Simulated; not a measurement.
# K2OsO2Cl4, a composed functional: a self-consistent calculation at fixed positions

Program: an electronic-structure code (development build), plane waves with its own PAW datasets. The cell is disordered. It was generated, and needn't be a real material.

## Input

Lengths are in Å, energies in eV and positions fractional. Keys for the starting density, mixing and convergence are left out.

```yaml
crystal:
  lattice:
    - [5.470764, 0.857439, 0.240928]
    - [-1.811914, 6.050352, -1.007421]
    - [0.25413, -0.905024, 7.103256]
  atoms:
    - { symbol: K, position: [0.070246, 0.646615, 0.560189] }
    - { symbol: K, position: [0.360407, 0.302025, 0.967571] }
    - { symbol: Os, position: [0.516571, 0.278831, 0.440854] }
    - { symbol: O, position: [0.096068, 0.017138, 0.363565] }
    - { symbol: O, position: [0.929319, 0.22, 0.237525] }
    - { symbol: Cl, position: [0.380266, 0.843158, 0.13691] }
    - { symbol: Cl, position: [0.581432, 0.822129, 0.79903] }
    - { symbol: Cl, position: [0.858155, 0.165173, 0.709032] }
    - { symbol: Cl, position: [0.615134, 0.852486, 0.442222] }
kpoints:
  mp_grid: { grid: [4, 3, 3], shift: [0.5, 0.0, 0.0] }
magnetization:
  spin_polarized: false
scf:
  occupations: { method: fermi_dirac }
  lower_state_search: "off"
hamiltonian:
  pseudopotentials: { kind: paw }
  xc: { exchange: b88, correlation: none }
basis:
  ecutwfc: 420
```

## Result

- Free energy: -19714.5795 eV per cell, -2190.5088 eV per atom (its zero depends on the PAW datasets)
- Energy extrapolated to zero smearing: -19714.3392 eV per cell
- Valence electrons: 74
- k-points at the start of the run: 18
- Spin: not polarised

Electrons near each atom are the smooth valence density's integral over a sphere (radii in Å: K 1.40, Os 1.40, O 0.95, Cl 1.28). The spheres may overlap, only waves up to 11 Å⁻¹ are summed, and the values aren't ionic charges.

| Atom | Electrons |
|---|---|
| K 1 | 7.81 |
| K 2 | 7.79 |
| Os 3 | 14.04 |
| O 4 | 5.21 |
| O 5 | 5.21 |
| Cl 6 | 6.03 |
| Cl 7 | 6.08 |
| Cl 8 | 6.12 |
| Cl 9 | 6.08 |

Long-wave Fourier components of the smooth valence density, as its integral over the cell times exp(-iG·r), in electrons:

| h k l | d, Å | Re | Im |
|---|---|---|---|
| 0 0 1 | 6.865 | -17.4 | -5.73 |
| 0 1 0 | 6.078 | 9.70 | -10.8 |
| 1 0 0 | 5.487 | -11.3 | -0.74 |
| 0 1 -1 | 5.358 | 5.59 | 6.41 |
| 1 -1 0 | 4.362 | -1.50 | 1.43 |
| 1 0 1 | 4.328 | -6.96 | -6.20 |
| 1 0 -1 | 4.246 | 3.04 | -7.28 |
| 1 -1 1 | 4.107 | -1.79 | 8.37 |
| 0 1 1 | 4.024 | -6.40 | -3.11 |
| 1 1 0 | 3.834 | 2.58 | 5.62 |
| 1 1 -1 | 3.608 | 1.59 | -4.56 |
| 0 0 2 | 3.433 | 6.81 | 8.06 |
| 0 1 -2 | 3.429 | -17.6 | -6.39 |
| 1 -1 -1 | 3.366 | 8.51 | 9.98 |

This state isn't known to be the ground state.
